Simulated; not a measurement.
# NiAgMo2, r2SCAN: a self-consistent calculation at fixed positions

Program: an electronic-structure code (development build), plane waves with its own PAW datasets. The cell is a known structure type with other elements put in, at an estimated volume. It was generated, and needn't be a real material.

## Input

Lengths are in Å, energies in eV and positions fractional. Keys for the starting density, mixing and convergence are left out.

```yaml
crystal:
  lattice:
    - [3.197649, 0.0, 0.0]
    - [-1.598824, 2.769247, 0.0]
    - [0.0, -1.846161, 6.662218]
  atoms:
    - { symbol: Ni, position: [0.5, 0.0, 0.5] }
    - { symbol: Ag, position: [0.0, 0.0, 0.0] }
    - { symbol: Mo, position: [0.1155, 0.231, 0.3465] }
    - { symbol: Mo, position: [0.8845, 0.769, 0.6535] }
kpoints:
  mp_grid: { grid: [7, 7, 3], shift: [0.0, 0.0, 0.0] }
magnetization:
  spin_polarized: false
scf:
  occupations: { method: tetrahedron }
  lower_state_search: "off"
hamiltonian:
  pseudopotentials: { kind: paw }
  xc: r2scan
basis:
  ecutwfc: 500
```

## Result

- Free energy: -23374.4747 eV per cell, -5843.6187 eV per atom (its zero depends on the PAW datasets)
- Valence electrons: 65
- k-points at the start of the run: 44
- Spin: not polarised

Electrons near each atom are the smooth valence density's integral over a sphere (radii in Å: Ni 1.38, Ag 1.40, Mo 1.40). The spheres may overlap, only waves up to 11 Å⁻¹ are summed, and the values aren't ionic charges.

| Atom | Electrons |
|---|---|
| Ni 1 | 20.55 |
| Ag 2 | 18.38 |
| Mo 3 | 13.70 |
| Mo 4 | 13.70 |

Long-wave Fourier components of the smooth valence density, as its integral over the cell times exp(-iG·r), in electrons:

| h k l | d, Å | Re | Im |
|---|---|---|---|
| 0 0 1 | 6.662 | -13.6 | 0.00 |
| 0 0 2 | 3.331 | 22.0 | 0.00 |
| 1 0 0 | 2.743 | 9.17 | 0.00 |
| 1 -1 0 | 2.743 | 9.17 | 0.00 |
| 0 1 -1 | 2.743 | 9.18 | 0.00 |
| 1 0 -1 | 2.669 | 25.8 | 0.00 |
| 1 -1 1 | 2.669 | 25.8 | 0.00 |
| 0 1 0 | 2.669 | 25.8 | 0.00 |
| 1 0 1 | 2.422 | 10.9 | 0.00 |
| 0 1 -2 | 2.422 | 10.9 | 0.00 |
| 1 -1 -1 | 2.422 | 10.9 | 0.00 |
| 0 1 1 | 2.276 | -11.3 | 0.00 |
| 1 0 -2 | 2.276 | -11.3 | 0.00 |
| 1 -1 2 | 2.276 | -11.3 | 0.00 |

This state isn't known to be the ground state.
